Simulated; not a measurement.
# Tm2N2, r2SCAN: a self-consistent calculation at fixed positions

Program: an electronic-structure code (development build), plane waves with its own PAW datasets. The cell is a known structure type with other elements put in, at an estimated volume. It was generated, and needn't be a real material.

## Input

Lengths are in Å, energies in eV and positions fractional. Keys for the starting density, mixing and convergence are left out.

```yaml
crystal:
  lattice:
    - [2.344656, 4.689312, 2.344656]
    - [2.344656, 0.0, 2.344656]
    - [-2.344656, 0.0, 2.344656]
  atoms:
    - { symbol: Tm, position: [0.0, 0.0, 0.0], spin: 2.0 }
    - { symbol: Tm, position: [0.5, 0.0, 0.5], spin: 2.0 }
    - { symbol: "N", position: [0.0, 0.5, 0.5], spin: 0.0 }
    - { symbol: "N", position: [0.5, 0.5, 0.0], spin: 0.0 }
kpoints:
  mp_grid: { grid: [4, 7, 5], shift: [0.0, 0.0, 0.0] }
magnetization:
  spin_polarized: true
scf:
  occupations: { method: cold, width: 0.0441 }
hamiltonian:
  pseudopotentials: { kind: paw }
  xc: r2scan
basis:
  ecutwfc: 500
```

## Result

- Free energy: -26622.6638 eV per cell, -6655.6659 eV per atom (its zero depends on the PAW datasets)
- Energy extrapolated to zero smearing: -26622.6638 eV per cell
- Valence electrons: 56
- k-points at the start of the run: 71 (the crystal's symmetry wasn't imposed)
- Spin: collinear
- Total spin moment of the cell: about 4.0 μB

Electrons near each atom are the smooth valence density's integral over a sphere (radii in Å: Tm 1.40, N 1.02). The spheres may overlap, only waves up to 11 Å⁻¹ are summed, and the values aren't ionic charges. The spin moments are the program's own, from other spheres that don't overlap.

| Atom | Electrons | Spin moment, μB |
|---|---|---|
| Tm 1 | 21.04 | 1.93 |
| Tm 2 | 21.04 | 1.94 |
| N 3 | 5.01 | 0.03 |
| N 4 | 5.01 | 0.04 |

Long-wave Fourier components of the smooth valence density, as its integral over the cell times exp(-iG·r), in electrons:

| h k l | d, Å | Re | Im |
|---|---|---|---|
| 0 1 0 | 2.707 | 22.9 | 0.00 |
| 1 0 1 | 2.707 | 22.9 | 0.00 |
| 1 0 -1 | 2.707 | 22.9 | 0.00 |
| 2 1 0 | 2.707 | 22.9 | 0.00 |
| 1 1 1 | 2.345 | 31.9 | 0.00 |
| 1 1 -1 | 2.345 | 31.9 | 0.00 |
| 2 0 0 | 2.345 | 31.9 | 0.00 |
| 0 0 2 | 1.658 | 21.1 | 0.00 |
| 1 -1 1 | 1.658 | 21.1 | 0.00 |
| 1 -1 -1 | 1.658 | 21.1 | 0.00 |
| 2 2 0 | 1.658 | 21.1 | 0.00 |
| 3 1 1 | 1.658 | 21.1 | 0.00 |
| 3 1 -1 | 1.658 | 21.1 | 0.00 |
| 3 0 0 | 1.563 | 0.04 | 0.00 |

This state isn't known to be the ground state. An open f shell has many self-consistent states, and a run often ends in a higher one.
